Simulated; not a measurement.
# P10Gd2, a composed functional: a self-consistent calculation at fixed positions

Program: an electronic-structure code (development build), plane waves with its own PAW datasets. The cell is strained, with displaced atoms. It was generated, and needn't be a real material.

## Input

Lengths are in Å, energies in eV and positions fractional. Keys for the starting density, mixing and convergence are left out.

```yaml
crystal:
  lattice:
    - [4.768664, -0.226832, -0.045622]
    - [-0.434792, 9.727734, -0.025654]
    - [-1.180304, 0.039602, 5.584662]
  atoms:
    - { symbol: P, position: [0.254051, 0.256162, 0.874938] }
    - { symbol: P, position: [0.683875, 0.752944, 0.088804] }
    - { symbol: P, position: [0.378996, 0.590683, 0.0277] }
    - { symbol: P, position: [0.588956, 0.098917, 0.943048] }
    - { symbol: P, position: [0.697476, 0.39891, 0.927437] }
    - { symbol: P, position: [0.332595, 0.93865, 0.994272] }
    - { symbol: P, position: [0.325154, 0.521758, 0.41099] }
    - { symbol: P, position: [0.732982, 0.029186, 0.598196] }
    - { symbol: P, position: [0.710352, 0.463298, 0.552331] }
    - { symbol: P, position: [0.234067, 0.95602, 0.382678] }
    - { symbol: Gd, position: [0.015731, 0.24372, 0.326216] }
    - { symbol: Gd, position: [0.971435, 0.739789, 0.632999] }
kpoints:
  mp_grid: { grid: [4, 2, 3], shift: [0.5, 0.5, 0.5] }
magnetization:
  spin_polarized: false
scf:
  occupations: { method: fermi_dirac }
  lower_state_search: "off"
hamiltonian:
  pseudopotentials: { kind: paw }
  xc: { exchange: rpbe, correlation: lda }
basis:
  ecutwfc: 420
```

## Result

- Free energy: -26567.2332 eV per cell, -2213.9361 eV per atom (its zero depends on the PAW datasets)
- Energy extrapolated to zero smearing: -26566.9365 eV per cell
- Valence electrons: 86
- k-points at the start of the run: 12
- Spin: not polarised

Electrons near each atom are the smooth valence density's integral over a sphere (radii in Å: P 1.39, Gd 1.40). The spheres may overlap, only waves up to 11 Å⁻¹ are summed, and the values aren't ionic charges.

| Atom | Electrons |
|---|---|
| P 1 | 4.53 |
| P 2 | 4.70 |
| P 3 | 4.74 |
| P 4 | 5.06 |
| P 5 | 4.50 |
| P 6 | 4.86 |
| P 7 | 4.88 |
| P 8 | 4.41 |
| P 9 | 4.99 |
| P 10 | 4.43 |
| Gd 11 | 15.81 |
| Gd 12 | 15.80 |

Long-wave Fourier components of the smooth valence density, as its integral over the cell times exp(-iG·r), in electrons:

| h k l | d, Å | Re | Im |
|---|---|---|---|
| 0 1 0 | 9.696 | -0.14 | -1.20 |
| 0 0 1 | 5.573 | -9.43 | -0.25 |
| 0 2 0 | 4.848 | -16.6 | -2.02 |
| 0 1 -1 | 4.845 | 17.1 | -2.39 |
| 0 1 1 | 4.818 | -13.9 | -3.32 |
| 1 0 0 | 4.642 | 16.1 | 0.83 |
| 1 -1 0 | 4.344 | 3.32 | -0.88 |
| 1 1 0 | 4.045 | -1.49 | -2.53 |
| 1 0 -1 | 4.019 | -13.0 | 0.29 |
| 1 -1 -1 | 3.814 | -23.7 | 4.21 |
| 0 2 -1 | 3.670 | 5.91 | -0.88 |
| 0 2 1 | 3.646 | 6.30 | 1.61 |
| 1 1 -1 | 3.619 | 19.7 | -1.19 |
| 1 -2 0 | 3.517 | -26.3 | -1.37 |

This state isn't known to be the ground state.
